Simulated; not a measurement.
# Tl3As3Na3, a composed functional: a self-consistent calculation at fixed positions

Program: an electronic-structure code (development build), plane waves with its own PAW datasets. The cell is a known structure type with other elements put in, at an estimated volume. It was generated, and needn't be a real material.

## Input

Lengths are in Å, energies in eV and positions fractional. Keys for the starting density, mixing and convergence are left out.

```yaml
crystal:
  lattice:
    - [3.870558, 6.704001, 0.0]
    - [-3.870558, 6.704001, 0.0]
    - [0.0, 0.0, 4.533532]
  atoms:
    - { symbol: Tl, position: [0.58365, 0.41635, 0.5] }
    - { symbol: Tl, position: [0.41635, 0.0, 0.5] }
    - { symbol: Tl, position: [0.0, 0.58365, 0.5] }
    - { symbol: As, position: [0.0, 0.0, 0.5] }
    - { symbol: As, position: [0.33333, 0.33334, 0.0] }
    - { symbol: As, position: [0.66667, 0.66666, 0.0] }
    - { symbol: Na, position: [0.24098, 0.75902, 0.0] }
    - { symbol: Na, position: [0.75902, 0.0, 0.0] }
    - { symbol: Na, position: [0.0, 0.24098, 0.0] }
kpoints:
  mp_grid: { grid: [3, 3, 4], shift: [0.0, 0.0, 0.0] }
magnetization:
  spin_polarized: false
scf:
  occupations: { method: fermi_dirac, width: 0.0134 }
  lower_state_search: "off"
hamiltonian:
  pseudopotentials: { kind: paw }
  xc: { exchange: { rpbe: 0.57, rpw86: 0.43 }, correlation: pbe }
basis:
  ecutwfc: 420
```

## Result

- Free energy: -53561.6588 eV per cell, -5951.2954 eV per atom (its zero depends on the PAW datasets)
- Energy extrapolated to zero smearing: -53561.6587 eV per cell
- Valence electrons: 111
- k-points at the start of the run: 9
- Spin: not polarised

Electrons near each atom are the smooth valence density's integral over a sphere (radii in Å: Tl 1.40, As 1.40, Na 1.40). The spheres may overlap, only waves up to 11 Å⁻¹ are summed, and the values aren't ionic charges.

| Atom | Electrons |
|---|---|
| Tl 1 | 11.18 |
| Tl 2 | 11.18 |
| Tl 3 | 11.18 |
| As 4 | 13.95 |
| As 5 | 13.82 |
| As 6 | 13.82 |
| Na 7 | 8.32 |
| Na 8 | 8.32 |
| Na 9 | 8.32 |

Long-wave Fourier components of the smooth valence density, as its integral over the cell times exp(-iG·r), in electrons:

| h k l | d, Å | Re | Im |
|---|---|---|---|
| 0 1 0 | 6.704 | 1.06 | 0.00 |
| 1 0 0 | 6.704 | 1.06 | 0.00 |
| 1 1 0 | 6.704 | 1.06 | 0.00 |
| 0 0 1 | 4.534 | 6.62 | 0.00 |
| 1 2 0 | 3.871 | 17.9 | -2.49 |
| 2 1 0 | 3.871 | 17.9 | 2.49 |
| 1 -1 0 | 3.871 | 17.9 | -2.49 |
| 0 1 1 | 3.755 | -8.79 | 0.00 |
| 0 1 -1 | 3.755 | -8.79 | 0.00 |
| 1 0 1 | 3.755 | -8.79 | 0.00 |
| 1 0 -1 | 3.755 | -8.79 | 0.00 |
| 1 1 1 | 3.755 | -8.79 | 0.00 |
| 1 1 -1 | 3.755 | -8.79 | 0.00 |
| 0 2 0 | 3.352 | 8.68 | 0.00 |

This state isn't known to be the ground state.
